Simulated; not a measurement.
# O10Ca2Ge4, r2SCAN: a self-consistent calculation at fixed positions

Program: an electronic-structure code (development build), plane waves with its own PAW datasets. The cell matches entry 8103645 of the Crystallography Open Database, at 0.986 times its volume per atom.

## Input

Lengths are in Å, energies in eV and positions fractional. Keys for the starting density, mixing and convergence are left out.

```yaml
crystal:
  lattice:
    - [3.16952224, 4.37874757, 0.0]
    - [3.33003033, -4.37874757, 0.0]
    - [3.82102026, 0.16646021, -6.29465243]
  atoms:
    - { symbol: O, position: [0.824, 0.182, 0.749] }
    - { symbol: O, position: [0.176, 0.818, 0.251] }
    - { symbol: Ca, position: [0.1063, 0.9451, 0.7336] }
    - { symbol: Ca, position: [0.8937, 0.0549, 0.2664] }
    - { symbol: Ge, position: [0.5, 0.0, 0.0] }
    - { symbol: O, position: [0.194, 0.302, 0.385] }
    - { symbol: O, position: [0.806, 0.698, 0.615] }
    - { symbol: Ge, position: [0.0, 0.5, 0.5] }
    - { symbol: O, position: [0.316, 0.666, 0.566] }
    - { symbol: O, position: [0.684, 0.334, 0.434] }
    - { symbol: O, position: [0.323, 0.717, 0.921] }
    - { symbol: O, position: [0.677, 0.283, 0.079] }
    - { symbol: O, position: [0.707, 0.795, 0.094] }
    - { symbol: O, position: [0.293, 0.205, 0.906] }
    - { symbol: Ge, position: [0.4327, 0.5617, 0.7563] }
    - { symbol: Ge, position: [0.5673, 0.4383, 0.2437] }
kpoints:
  mp_grid: { grid: [4, 4, 3], shift: [0.5, 0.0, 0.5] }
magnetization:
  spin_polarized: true
scf:
  occupations: { method: fermi_dirac, width: 0.0956 }
hamiltonian:
  pseudopotentials: { kind: paw }
  xc: r2scan
basis:
  ecutwfc: 500
```

## Result

- Free energy: -26551.2429 eV per cell, -1659.4527 eV per atom (its zero depends on the PAW datasets)
- Energy extrapolated to zero smearing: -26551.2429 eV per cell
- Valence electrons: 136
- k-points at the start of the run: 24
- Spin: collinear, with every site's spin moment under 0.01 μB

Electrons near each atom are the smooth valence density's integral over a sphere (radii in Å: O 0.95, Ca 1.40, Ge 1.40). The spheres may overlap, only waves up to 11 Å⁻¹ are summed, and the values aren't ionic charges.

| Atom | Electrons |
|---|---|
| O 1 | 5.86 |
| O 2 | 5.86 |
| Ca 3 | 8.55 |
| Ca 4 | 8.55 |
| Ge 5 | 14.44 |
| O 6 | 5.87 |
| O 7 | 5.87 |
| Ge 8 | 14.37 |
| O 9 | 5.84 |
| O 10 | 5.84 |
| O 11 | 5.85 |
| O 12 | 5.85 |
| O 13 | 5.87 |
| O 14 | 5.87 |
| Ge 15 | 15.32 |
| Ge 16 | 15.32 |

Long-wave Fourier components of the smooth valence density, as the integral over the cell of the density times exp(-iG·r), in electrons:

| h k l | d, Å | Re | Im |
|---|---|---|---|
| 0 0 1 | 6.295 | -0.29 | 0.00 |
| 0 1 1 | 4.953 | 15.3 | 0.00 |
| 1 0 1 | 4.923 | -13.9 | 0.00 |
| 0 1 0 | 4.753 | -10.7 | 0.00 |
| 1 0 0 | 4.629 | -12.5 | 0.00 |
| 1 -1 0 | 4.377 | -3.32 | 0.00 |
| 1 -1 1 | 3.639 | -11.5 | 0.00 |
| 1 -1 -1 | 3.550 | 10.6 | 0.00 |
| 1 0 2 | 3.404 | 16.5 | 0.00 |
| 0 1 2 | 3.376 | 15.5 | 0.00 |
| 1 1 1 | 3.236 | 2.31 | 0.00 |
| 0 1 -1 | 3.191 | 35.9 | 0.00 |
| 0 0 2 | 3.147 | -4.85 | 0.00 |
| 1 0 -1 | 3.122 | -38.9 | 0.00 |

This state isn't known to be the ground state.
